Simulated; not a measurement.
# B12Cr4Th2, a composed functional: a self-consistent calculation at fixed positions

Program: an electronic-structure code (development build), plane waves with its own PAW datasets. The cell is strained, with displaced atoms. It was generated, and needn't be a real material.

## Input

Lengths are in Å, energies in eV and positions fractional. Keys for the starting density, mixing and convergence are left out.

```yaml
crystal:
  lattice:
    - [1.593326, 3.378139, 4.255563]
    - [6.418985, -0.001981, -0.015686]
    - [1.614098, 3.386609, -4.27008]
  atoms:
    - { symbol: B, position: [0.53675, 0.391553, 0.931569] }
    - { symbol: B, position: [0.525542, 0.890718, 0.930262] }
    - { symbol: B, position: [0.058482, 0.122098, 0.455161] }
    - { symbol: B, position: [0.074582, 0.615315, 0.475182] }
    - { symbol: B, position: [0.464524, 0.121313, 0.075858] }
    - { symbol: B, position: [0.464777, 0.634298, 0.069624] }
    - { symbol: B, position: [0.928128, 0.380885, 0.536848] }
    - { symbol: B, position: [0.931419, 0.878271, 0.550182] }
    - { symbol: Cr, position: [0.34177, 0.243518, 0.650617] }
    - { symbol: Cr, position: [0.33742, 0.762893, 0.645449] }
    - { symbol: Cr, position: [0.653121, 0.252439, 0.334779] }
    - { symbol: Cr, position: [0.671177, 0.74563, 0.348709] }
    - { symbol: Th, position: [0.009541, 0.003743, 0.982354] }
    - { symbol: Th, position: [0.00087, 0.486774, 0.987458] }
    - { symbol: B, position: [0.644425, 0.42903, 0.628749] }
    - { symbol: B, position: [0.62725, 0.933809, 0.641758] }
    - { symbol: B, position: [0.345987, 0.07062, 0.361316] }
    - { symbol: B, position: [0.358675, 0.568629, 0.369731] }
kpoints:
  mp_grid: { grid: [4, 3, 4], shift: [0.0, 0.5, 0.5] }
magnetization:
  spin_polarized: false
scf:
  occupations: { method: fermi_dirac }
  lower_state_search: "off"
hamiltonian:
  pseudopotentials: { kind: paw }
  xc: { exchange: pbe, correlation: pbe }
basis:
  ecutwfc: 420
```

## Result

- Free energy: -41858.7403 eV per cell, -2325.4856 eV per atom (its zero depends on the PAW datasets)
- Energy extrapolated to zero smearing: -41858.6030 eV per cell
- Valence electrons: 116
- k-points at the start of the run: 24
- Spin: not polarised

Electrons near each atom are the smooth valence density's integral over a sphere (radii in Å: B 1.15, Cr 1.40, Th 1.40). The spheres may overlap, only waves up to 11 Å⁻¹ are summed, and the values aren't ionic charges.

| Atom | Electrons |
|---|---|
| B 1 | 3.05 |
| B 2 | 3.22 |
| B 3 | 3.23 |
| B 4 | 3.18 |
| B 5 | 3.12 |
| B 6 | 3.12 |
| B 7 | 3.24 |
| B 8 | 3.15 |
| Cr 9 | 14.03 |
| Cr 10 | 14.06 |
| Cr 11 | 14.00 |
| Cr 12 | 13.97 |
| Th 13 | 8.68 |
| Th 14 | 8.67 |
| B 15 | 3.23 |
| B 16 | 3.21 |
| B 17 | 3.25 |
| B 18 | 3.19 |

Long-wave Fourier components of the smooth valence density, as the integral over the cell of the density times exp(-iG·r), in electrons:

| h k l | d, Å | Re | Im |
|---|---|---|---|
| 0 1 0 | 5.801 | 1.07 | -0.96 |
| 0 0 1 | 5.305 | -18.4 | 0.85 |
| 1 0 0 | 5.295 | -15.9 | -0.67 |
| 0 1 1 | 4.806 | -0.79 | 0.01 |
| 1 1 0 | 4.783 | -0.96 | -2.01 |
| 1 0 -1 | 4.263 | -9.42 | -1.12 |
| 1 1 1 | 3.689 | 1.85 | -0.91 |
| 1 -1 -1 | 3.441 | -0.16 | 2.14 |
| 1 1 -1 | 3.429 | -0.36 | 0.39 |
| 1 -1 0 | 3.389 | -0.33 | -2.34 |
| 0 1 -1 | 3.386 | 0.38 | -2.77 |
| 1 0 1 | 3.383 | 36.0 | 1.74 |
| 0 2 1 | 3.009 | 18.7 | 2.01 |
| 1 2 0 | 2.999 | 18.9 | -0.33 |

This state isn't known to be the ground state. Spin polarisation was switched off, and a magnetic state may lie much lower.
